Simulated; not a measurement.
# Na6O5Pb, r2SCAN with spin-orbit coupling: a self-consistent calculation at fixed positions

Program: an electronic-structure code (development build), plane waves with its own PAW datasets. The cell is strained, with displaced atoms. It was generated, and needn't be a real material.

## Input

Lengths are in Å, energies in eV and positions fractional. Keys for the starting density, mixing and convergence are left out.

```yaml
crystal:
  lattice:
    - [0.041409, 0.068915, 5.647627]
    - [3.871641, -3.797752, 2.804698]
    - [3.821267, 3.788787, -2.747144]
  atoms:
    - { symbol: Na, position: [0.334232, 0.942585, 0.606388] }
    - { symbol: Na, position: [0.2896, 0.42808, 0.997253] }
    - { symbol: Na, position: [0.696173, 0.998431, 0.381146] }
    - { symbol: Na, position: [0.755045, 0.577403, 0.049249] }
    - { symbol: O, position: [0.010625, 0.280339, 0.261286] }
    - { symbol: O, position: [0.343188, 0.700926, 0.288744] }
    - { symbol: O, position: [0.043792, 0.686362, 0.749167] }
    - { symbol: O, position: [0.757722, 0.251559, 0.724056] }
    - { symbol: O, position: [0.443453, 0.027983, 0.969625] }
    - { symbol: Na, position: [0.776255, 0.451756, 0.525645] }
    - { symbol: Na, position: [0.270405, 0.506108, 0.498309] }
    - { symbol: Pb, position: [0.014472, 0.988648, 0.982512] }
kpoints:
  mp_grid: { grid: [4, 4, 4], shift: [0.5, 0.5, 0.0] }
magnetization:
  noncollinear: true
  spin_orbit: true
scf:
  occupations: { method: fermi_dirac, width: 0.0758 }
hamiltonian:
  pseudopotentials: { kind: paw_fr }
  xc: r2scan
basis:
  ecutwfc: 500
```

## Result

- Free energy: -23662.7374 eV per cell, -1971.8948 eV per atom (its zero depends on the PAW datasets)
- Energy extrapolated to zero smearing: -23662.7373 eV per cell
- Valence electrons: 98
- k-points at the start of the run: 32
- Spin: spinor wavefunctions, with every site's spin moment under 0.01 μB

Electrons near each atom are the smooth valence density's integral over a sphere (radii in Å: Na 1.40, O 0.95, Pb 1.40). The spheres may overlap, only waves up to 11 Å⁻¹ are summed, and the values aren't ionic charges.

| Atom | Electrons |
|---|---|
| Na 1 | 8.62 |
| Na 2 | 8.85 |
| Na 3 | 8.38 |
| Na 4 | 8.59 |
| O 5 | 5.64 |
| O 6 | 5.64 |
| O 7 | 5.69 |
| O 8 | 5.73 |
| O 9 | 5.60 |
| Na 10 | 8.85 |
| Na 11 | 8.61 |
| Pb 12 | 12.17 |

Long-wave Fourier components of the smooth valence density, as the integral over the cell of the density times exp(-iG·r), in electrons:

| h k l | d, Å | Re | Im |
|---|---|---|---|
| 0 1 0 | 5.433 | -2.71 | 0.15 |
| 0 0 1 | 5.418 | 1.60 | 0.82 |
| 1 0 0 | 4.598 | 5.16 | -3.12 |
| 1 1 0 | 4.584 | 6.53 | -2.50 |
| 1 0 -1 | 4.520 | 6.31 | -5.30 |
| 1 1 -1 | 4.491 | 1.19 | -1.88 |
| 0 1 1 | 3.846 | 5.51 | 2.12 |
| 0 1 -1 | 3.827 | 5.34 | -2.93 |
| 1 1 1 | 2.966 | -5.10 | 3.96 |
| 1 0 1 | 2.965 | 7.66 | -0.05 |
| 1 -1 0 | 2.952 | -10.2 | 3.14 |
| 1 2 0 | 2.941 | -1.47 | -2.41 |
| 1 -1 -1 | 2.935 | 1.84 | -0.28 |
| 1 2 -1 | 2.911 | -4.19 | -1.04 |

This state isn't known to be the ground state.
